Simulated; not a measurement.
# Co4Eu3Ge4, r2SCAN: a self-consistent calculation at fixed positions

Program: an electronic-structure code (development build), plane waves with its own PAW datasets. The cell is a known structure type with other elements put in, at an estimated volume. It was generated, and needn't be a real material.

## Input

Lengths are in Å, energies in eV and positions fractional. Keys for the starting density, mixing and convergence are left out.

```yaml
crystal:
  lattice:
    - [0.0, 0.0, 4.29651715]
    - [0.0, -6.85430029, 0.0]
    - [7.1356072, 3.42714964, -2.14825858]
  atoms:
    - { symbol: Co, position: [0.33, 0.1389, 0.66] }
    - { symbol: Co, position: [0.67, 0.8611, 0.34] }
    - { symbol: Co, position: [0.33, 0.5211, 0.66] }
    - { symbol: Co, position: [0.67, 0.4789, 0.34] }
    - { symbol: Eu, position: [0.1294, 0.1294, 0.2588] }
    - { symbol: Eu, position: [0.8706, 0.8706, 0.7412] }
    - { symbol: Ge, position: [0.5, 0.8088, 0.0] }
    - { symbol: Ge, position: [0.5, 0.1912, 0.0] }
    - { symbol: Ge, position: [0.2156, 0.7156, 0.4312] }
    - { symbol: Ge, position: [0.7844, 0.2844, 0.5688] }
    - { symbol: Eu, position: [0.0, 0.5, 0.0] }
kpoints:
  mp_grid: { grid: [5, 3, 3], shift: [0.5, 0.0, 0.5] }
magnetization:
  spin_polarized: false
scf:
  occupations: { method: fermi_dirac }
  lower_state_search: standard
hamiltonian:
  pseudopotentials: { kind: paw }
  xc: r2scan
basis:
  ecutwfc: 500
```

## Result

- Free energy: -64059.3471 eV per cell, -5823.5770 eV per atom (its zero depends on the PAW datasets)
- Energy extrapolated to zero smearing: -64059.0829 eV per cell
- Valence electrons: 175
- k-points at the start of the run: 16
- Spin: not polarised

Electrons near each atom are the smooth valence density's integral over a sphere (radii in Å: Co 1.39, Eu 1.40, Ge 1.40). The spheres may overlap, only waves up to 11 Å⁻¹ are summed, and the values aren't ionic charges.

| Atom | Electrons |
|---|---|
| Co 1 | 16.53 |
| Co 2 | 16.53 |
| Co 3 | 16.53 |
| Co 4 | 16.53 |
| Eu 5 | 14.75 |
| Eu 6 | 14.75 |
| Ge 7 | 13.13 |
| Ge 8 | 13.13 |
| Ge 9 | 13.07 |
| Ge 10 | 13.07 |
| Eu 11 | 14.65 |

Long-wave Fourier components of the smooth valence density, as its integral over the cell times exp(-iG·r), in electrons:

| h k l | d, Å | Re | Im |
|---|---|---|---|
| 0 0 1 | 7.136 | -18.6 | 0.00 |
| 0 1 0 | 6.179 | -1.82 | 0.00 |
| 0 1 -1 | 6.179 | -1.82 | 0.00 |
| 1 0 0 | 4.114 | -16.8 | 0.00 |
| 1 0 -1 | 4.114 | -16.8 | 0.00 |
| 0 1 -2 | 3.908 | 12.2 | 0.00 |
| 0 1 1 | 3.908 | 12.2 | 0.00 |
| 1 1 -1 | 3.640 | 1.92 | 0.00 |
| 1 -1 0 | 3.640 | 1.92 | 0.00 |
| 0 0 2 | 3.568 | 0.79 | 0.00 |
| 0 2 -1 | 3.427 | -2.29 | 0.00 |
| 1 1 0 | 3.243 | -10.4 | 0.00 |
| 1 -1 -1 | 3.243 | -10.4 | 0.00 |
| 1 1 -2 | 3.243 | -10.4 | 0.00 |

This state isn't known to be the ground state.
